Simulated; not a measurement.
# In8Pt2, a composed functional: a self-consistent calculation at fixed positions

Program: an electronic-structure code (development build), plane waves with its own PAW datasets. The cell is a known structure type with other elements put in, at an estimated volume, with no exact symmetry. It was generated, and needn't be a real material.

## Input

Lengths are in Å, energies in eV and positions fractional. Keys for the starting density, mixing and convergence are left out.

```yaml
crystal:
  lattice:
    - [6.34764056, -0.0057596, 0.03657797]
    - [-0.0057596, 6.38158733, 0.06345843]
    - [0.03281303, 0.05692686, 5.5471497]
  atoms:
    - { symbol: In, position: [0.161986, 0.62143, 0.291155] }
    - { symbol: In, position: [0.326692, 0.122712, 0.216622] }
    - { symbol: In, position: [0.819003, 0.279557, 0.216944] }
    - { symbol: In, position: [0.717989, 0.811818, 0.237904] }
    - { symbol: In, position: [0.166197, 0.346024, 0.731165] }
    - { symbol: In, position: [0.333129, 0.829308, 0.773598] }
    - { symbol: In, position: [0.831942, 0.696063, 0.785538] }
    - { symbol: In, position: [0.658507, 0.18332, 0.778313] }
    - { symbol: Pt, position: [0.008131, 0.013058, 0.99579] }
    - { symbol: Pt, position: [0.444449, 0.476294, 0.981813] }
kpoints:
  mp_grid: { grid: [3, 3, 3], shift: [0.5, 0.5, 0.5] }
magnetization:
  spin_polarized: false
scf:
  occupations: { method: cold, width: 0.0551 }
  lower_state_search: "off"
hamiltonian:
  pseudopotentials: { kind: paw }
  xc: { exchange: pbe, correlation: lda }
basis:
  ecutwfc: 420
```

## Result

- Free energy: -70455.0575 eV per cell, -7045.5058 eV per atom (its zero depends on the PAW datasets)
- Energy extrapolated to zero smearing: -70455.0559 eV per cell
- Valence electrons: 140
- k-points at the start of the run: 14
- Spin: not polarised

Electrons near each atom are the smooth valence density's integral over a sphere (radii in Å: In 1.40, Pt 1.40). The spheres may overlap, only waves up to 11 Å⁻¹ are summed, and the values aren't ionic charges.

| Atom | Electrons |
|---|---|
| In 1 | 11.54 |
| In 2 | 11.65 |
| In 3 | 11.69 |
| In 4 | 11.60 |
| In 5 | 11.70 |
| In 6 | 11.60 |
| In 7 | 11.60 |
| In 8 | 11.64 |
| Pt 9 | 17.46 |
| Pt 10 | 17.32 |

Long-wave Fourier components of the smooth valence density, as its integral over the cell times exp(-iG·r), in electrons:

| h k l | d, Å | Re | Im |
|---|---|---|---|
| 0 1 0 | 6.381 | 2.05 | -3.44 |
| 1 0 0 | 6.347 | 3.56 | -4.84 |
| 0 0 1 | 5.546 | 37.8 | 2.40 |
| 1 -1 0 | 4.504 | 11.2 | 4.43 |
| 1 1 0 | 4.495 | 8.65 | 9.96 |
| 0 1 1 | 4.228 | 3.71 | -8.19 |
| 1 0 1 | 4.201 | 0.87 | -3.76 |
| 1 0 -1 | 4.152 | -4.38 | 4.49 |
| 0 1 -1 | 4.144 | 5.48 | -1.65 |
| 1 1 1 | 3.531 | 22.2 | 2.83 |
| 1 -1 -1 | 3.507 | 23.8 | -1.83 |
| 1 -1 1 | 3.486 | 24.2 | -0.45 |
| 1 1 -1 | 3.454 | 22.6 | -0.56 |
| 0 2 0 | 3.190 | -8.71 | -2.71 |

This state isn't known to be the ground state.
